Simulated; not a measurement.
# Eu4O4, PBE: a self-consistent calculation at fixed positions

Program: an electronic-structure code (development build), plane waves with its own PAW datasets. The cell is strained, with displaced atoms. It was generated, and needn't be a real material.

## Input

Lengths are in Å, energies in eV and positions fractional. Keys for the starting density, mixing and convergence are left out.

```yaml
crystal:
  lattice:
    - [-5.004199, -0.023503, 0.047131]
    - [-0.047131, -0.049387, 5.096529]
    - [2.502037, 5.212001, 2.475312]
  atoms:
    - { symbol: Eu, position: [0.04508, 0.04236, 0.006988] }
    - { symbol: Eu, position: [0.536117, 0.497248, 0.004072] }
    - { symbol: Eu, position: [0.712589, 0.704966, 0.467812] }
    - { symbol: Eu, position: [0.300398, 0.247746, 0.495846] }
    - { symbol: O, position: [0.749517, 0.274951, 0.490833] }
    - { symbol: O, position: [0.20805, 0.779603, 0.4691] }
    - { symbol: O, position: [0.034138, 0.495655, 0.99225] }
    - { symbol: O, position: [0.456633, 0.028814, 0.965411] }
kpoints:
  mp_grid: { grid: [4, 4, 4], shift: [0.5, 0.5, 0.5] }
magnetization:
  spin_polarized: false
scf:
  occupations: { method: fermi_dirac }
  lower_state_search: "off"
hamiltonian:
  pseudopotentials: { kind: paw }
  xc: pbe
basis:
  ecutwfc: 420
```

## Result

- Free energy: -37321.0208 eV per cell, -4665.1276 eV per atom (its zero depends on the PAW datasets)
- Energy extrapolated to zero smearing: -37319.5994 eV per cell
- Valence electrons: 92
- k-points at the start of the run: 32
- Spin: not polarised

Electrons near each atom are the smooth valence density's integral over a sphere (radii in Å: Eu 1.40, O 0.95). The spheres may overlap, only waves up to 11 Å⁻¹ are summed, and the values aren't ionic charges.

| Atom | Electrons |
|---|---|
| Eu 1 | 14.98 |
| Eu 2 | 14.84 |
| Eu 3 | 14.97 |
| Eu 4 | 14.89 |
| O 5 | 5.67 |
| O 6 | 5.59 |
| O 7 | 5.60 |
| O 8 | 5.64 |

Long-wave Fourier components of the smooth valence density, as its integral over the cell times exp(-iG·r), in electrons:

| h k l | d, Å | Re | Im |
|---|---|---|---|
| 0 0 1 | 5.224 | 0.24 | -4.02 |
| 0 1 0 | 4.614 | -3.85 | -5.29 |
| 0 1 1 | 4.546 | 5.49 | -2.62 |
| 1 0 -1 | 4.528 | 3.86 | -2.92 |
| 1 0 0 | 4.497 | -5.72 | -2.84 |
| 1 1 0 | 3.603 | 0.17 | -10.3 |
| 1 -1 -1 | 3.537 | 0.89 | 6.53 |
| 1 1 -1 | 2.994 | 18.5 | -3.49 |
| 1 1 1 | 2.939 | 16.0 | -5.34 |
| 1 -1 0 | 2.938 | 20.5 | -9.56 |
| 1 -1 -2 | 2.920 | 18.5 | -7.84 |
| 0 1 -1 | 2.901 | -0.44 | -3.85 |
| 1 0 -2 | 2.870 | -1.98 | -0.30 |
| 0 1 2 | 2.850 | -6.97 | -4.50 |

This state isn't known to be the ground state.
